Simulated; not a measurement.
# Br8, PBE: a self-consistent calculation at fixed positions

Program: an electronic-structure code (development build), plane waves with its own PAW datasets. The cell is a known structure type with other elements put in, then strained and with its atoms displaced. It was generated, and needn't be a real material.

## Input

Lengths are in Å, energies in eV and positions fractional. Keys for the starting density, mixing and convergence are left out.

```yaml
crystal:
  lattice:
    - [5.384974, 0.04504, -0.180696]
    - [0.915795, 5.568586, -0.178793]
    - [1.436698, 2.172124, 7.427317]
  atoms:
    - { symbol: Br, position: [0.162423, 0.520648, 0.164824] }
    - { symbol: Br, position: [0.780908, 0.523001, 0.814349] }
    - { symbol: Br, position: [0.837825, 0.231403, 0.137455] }
    - { symbol: Br, position: [0.188626, 0.781864, 0.85611] }
    - { symbol: Br, position: [0.166415, 0.243631, 0.486951] }
    - { symbol: Br, position: [0.782089, 0.764889, 0.547638] }
    - { symbol: Br, position: [0.454355, 0.766216, 0.181992] }
    - { symbol: Br, position: [0.547163, 0.234914, 0.782733] }
kpoints:
  mp_grid: { grid: [4, 4, 3], shift: [0.0, 0.5, 0.0] }
magnetization:
  spin_polarized: false
scf:
  occupations: { method: fermi_dirac, width: 0.0189 }
  lower_state_search: "off"
hamiltonian:
  pseudopotentials: { kind: paw }
  xc: pbe
basis:
  ecutwfc: 420
```

## Result

- Free energy: -22262.3412 eV per cell, -2782.7927 eV per atom (its zero depends on the PAW datasets)
- Energy extrapolated to zero smearing: -22262.3412 eV per cell
- Valence electrons: 56
- k-points at the start of the run: 24
- Spin: not polarised

Electrons near each atom are the smooth valence density's integral over a sphere (radii in Å: Br 1.40). The spheres may overlap, only waves up to 11 Å⁻¹ are summed, and the values aren't ionic charges.

| Atom | Electrons |
|---|---|
| Br 1 | 6.09 |
| Br 2 | 6.28 |
| Br 3 | 6.03 |
| Br 4 | 6.02 |
| Br 5 | 5.96 |
| Br 6 | 6.18 |
| Br 7 | 6.09 |
| Br 8 | 6.05 |

Long-wave Fourier components of the smooth valence density, as its integral over the cell times exp(-iG·r), in electrons:

| h k l | d, Å | Re | Im |
|---|---|---|---|
| 0 0 1 | 7.526 | 4.89 | 2.14 |
| 0 1 0 | 5.383 | -6.71 | 1.17 |
| 1 0 0 | 5.275 | 1.99 | 0.81 |
| 0 1 1 | 5.018 | -3.88 | 1.89 |
| 1 0 1 | 4.567 | -6.99 | -2.75 |
| 1 0 -1 | 4.108 | 3.11 | 0.91 |
| 1 1 1 | 4.070 | 7.83 | -0.39 |
| 1 1 0 | 4.054 | -0.87 | -2.29 |
| 0 1 -1 | 3.934 | -2.65 | 1.28 |
| 0 0 2 | 3.763 | -4.71 | -3.61 |
| 1 -1 0 | 3.534 | -4.10 | 0.82 |
| 0 1 2 | 3.531 | 3.52 | -0.03 |
| 1 -1 -1 | 3.316 | -24.8 | -2.32 |
| 1 1 2 | 3.240 | -6.28 | 0.56 |

This state isn't known to be the ground state.
